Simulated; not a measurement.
# Ta2V2O8, a composed functional: a self-consistent calculation at fixed positions

Program: an electronic-structure code (development build), plane waves with its own PAW datasets. The cell is a known structure type with other elements put in, at an estimated volume. It was generated, and needn't be a real material.

## Input

Lengths are in Å, energies in eV and positions fractional. Keys for the starting density, mixing and convergence are left out.

```yaml
crystal:
  lattice:
    - [2.8808, 4.234085, 0.0]
    - [2.8808, -4.234085, 0.0]
    - [0.0, 0.0, -6.256439]
  atoms:
    - { symbol: Ta, position: [0.0, 0.0, 0.0] }
    - { symbol: Ta, position: [0.0, 0.0, 0.5] }
    - { symbol: V, position: [0.3599, 0.6401, 0.75] }
    - { symbol: V, position: [0.6401, 0.3599, 0.25] }
    - { symbol: O, position: [0.2413, 0.7587, 0.9676] }
    - { symbol: O, position: [0.7587, 0.2413, 0.4676] }
    - { symbol: O, position: [0.7587, 0.2413, 0.0324] }
    - { symbol: O, position: [0.2413, 0.7587, 0.5324] }
    - { symbol: O, position: [0.2154, 0.2552, 0.75] }
    - { symbol: O, position: [0.7846, 0.7448, 0.25] }
    - { symbol: O, position: [0.2552, 0.2154, 0.25] }
    - { symbol: O, position: [0.7448, 0.7846, 0.75] }
kpoints:
  mp_grid: { grid: [4, 4, 3], shift: [0.0, 0.0, 0.5] }
magnetization:
  spin_polarized: false
scf:
  occupations: { method: cold, width: 0.0392 }
  lower_state_search: "off"
hamiltonian:
  pseudopotentials: { kind: paw }
  xc: { exchange: r2scan, correlation: pbe }
basis:
  ecutwfc: 500
```

## Result

- Free energy: -30276.5158 eV per cell, -2523.0430 eV per atom (its zero depends on the PAW datasets)
- Energy extrapolated to zero smearing: -30276.5141 eV per cell
- Valence electrons: 100
- k-points at the start of the run: 14
- Spin: not polarised

Electrons near each atom are the smooth valence density's integral over a sphere (radii in Å: Ta 1.40, V 1.40, O 0.95). The spheres may overlap, only waves up to 11 Å⁻¹ are summed, and the values aren't ionic charges.

| Atom | Electrons |
|---|---|
| Ta 1 | 11.46 |
| Ta 2 | 11.46 |
| V 3 | 14.25 |
| V 4 | 14.25 |
| O 5 | 5.81 |
| O 6 | 5.81 |
| O 7 | 5.81 |
| O 8 | 5.81 |
| O 9 | 5.85 |
| O 10 | 5.85 |
| O 11 | 5.85 |
| O 12 | 5.85 |

Long-wave Fourier components of the smooth valence density, as its integral over the cell times exp(-iG·r), in electrons:

| h k l | d, Å | Re | Im |
|---|---|---|---|
| 0 1 0 | 4.764 | 8.69 | 0.00 |
| 1 0 0 | 4.764 | 8.69 | 0.00 |
| 1 -1 0 | 4.234 | 12.9 | 0.00 |
| 0 1 1 | 3.790 | -18.4 | 0.00 |
| 0 1 -1 | 3.790 | 18.4 | 0.00 |
| 1 0 1 | 3.790 | 18.4 | 0.00 |
| 1 0 -1 | 3.790 | -18.4 | 0.00 |
| 1 -1 1 | 3.507 | -22.0 | 0.00 |
| 1 -1 -1 | 3.507 | 22.0 | 0.00 |
| 0 0 2 | 3.128 | -5.00 | 0.00 |
| 1 1 0 | 2.881 | 28.4 | 0.00 |
| 0 1 2 | 2.615 | 19.8 | 0.00 |
| 0 1 -2 | 2.615 | 19.8 | 0.00 |
| 1 0 2 | 2.615 | 19.8 | 0.00 |

This state isn't known to be the ground state.
